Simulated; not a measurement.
# In2F6, PBEsol with spin-orbit coupling: a self-consistent calculation at fixed positions

Program: an electronic-structure code (development build), plane waves with its own PAW datasets. The cell is strained, with displaced atoms. It was generated, and needn't be a real material.

## Input

Lengths are in Å, energies in eV and positions fractional. Keys for the starting density, mixing and convergence are left out.

```yaml
crystal:
  lattice:
    - [5.350434, -0.003891, -0.041497]
    - [-2.678587, 4.597878, 0.035166]
    - [-2.713098, 1.54867, 4.706901]
  atoms:
    - { symbol: In, position: [0.947684, 0.99866, 0.982418] }
    - { symbol: In, position: [0.543688, 0.52083, 0.545573] }
    - { symbol: F, position: [0.833057, 0.688427, 0.762761] }
    - { symbol: F, position: [0.242043, 0.386148, 0.708417] }
    - { symbol: F, position: [0.637154, 0.15429, 0.728966] }
    - { symbol: F, position: [0.150671, 0.212875, 0.305813] }
    - { symbol: F, position: [0.752528, 0.601241, 0.253845] }
    - { symbol: F, position: [0.375495, 0.929923, 0.249128] }
kpoints:
  mp_grid: { grid: [4, 4, 4], shift: [0.5, 0.5, 0.0] }
magnetization:
  noncollinear: true
  spin_orbit: true
scf:
  occupations: { method: fermi_dirac }
hamiltonian:
  pseudopotentials: { kind: paw_fr }
  xc: pbesol
basis:
  ecutwfc: 420
```

## Result

- Free energy: -15855.3975 eV per cell, -1981.9247 eV per atom (its zero depends on the PAW datasets)
- Energy extrapolated to zero smearing: -15855.3975 eV per cell
- Valence electrons: 68
- k-points at the start of the run: 32
- Spin: spinor wavefunctions, with every site's spin moment under 0.01 μB

Electrons near each atom are the smooth valence density's integral over a sphere (radii in Å: In 1.40, F 0.96). The spheres may overlap, only waves up to 11 Å⁻¹ are summed, and the values aren't ionic charges.

| Atom | Electrons |
|---|---|
| In 1 | 11.77 |
| In 2 | 13.23 |
| F 3 | 7.04 |
| F 4 | 6.76 |
| F 5 | 6.86 |
| F 6 | 6.68 |
| F 7 | 6.71 |
| F 8 | 6.66 |

Long-wave Fourier components of the smooth valence density, as its integral over the cell times exp(-iG·r), in electrons:

| h k l | d, Å | Re | Im |
|---|---|---|---|
| 0 0 1 | 4.681 | -4.02 | 3.74 |
| 1 -1 -1 | 4.416 | 2.08 | 0.07 |
| 1 0 0 | 4.376 | -1.50 | 6.16 |
| 0 1 0 | 4.360 | -1.43 | -1.93 |
| 1 0 -1 | 3.878 | 23.7 | 4.69 |
| 0 1 1 | 3.856 | 20.9 | -3.72 |
| 1 -1 0 | 3.834 | 22.0 | -3.84 |
| 1 -1 -2 | 2.819 | 9.24 | 5.65 |
| 1 0 1 | 2.782 | 5.88 | 2.00 |
| 0 1 -1 | 2.781 | 10.8 | 8.45 |
| 2 -1 -1 | 2.675 | -0.83 | 2.45 |
| 1 -2 -1 | 2.660 | 1.15 | 3.64 |
| 1 1 0 | 2.657 | -2.86 | -3.85 |
| 1 0 -2 | 2.411 | 1.71 | -5.98 |

This state isn't known to be the ground state.
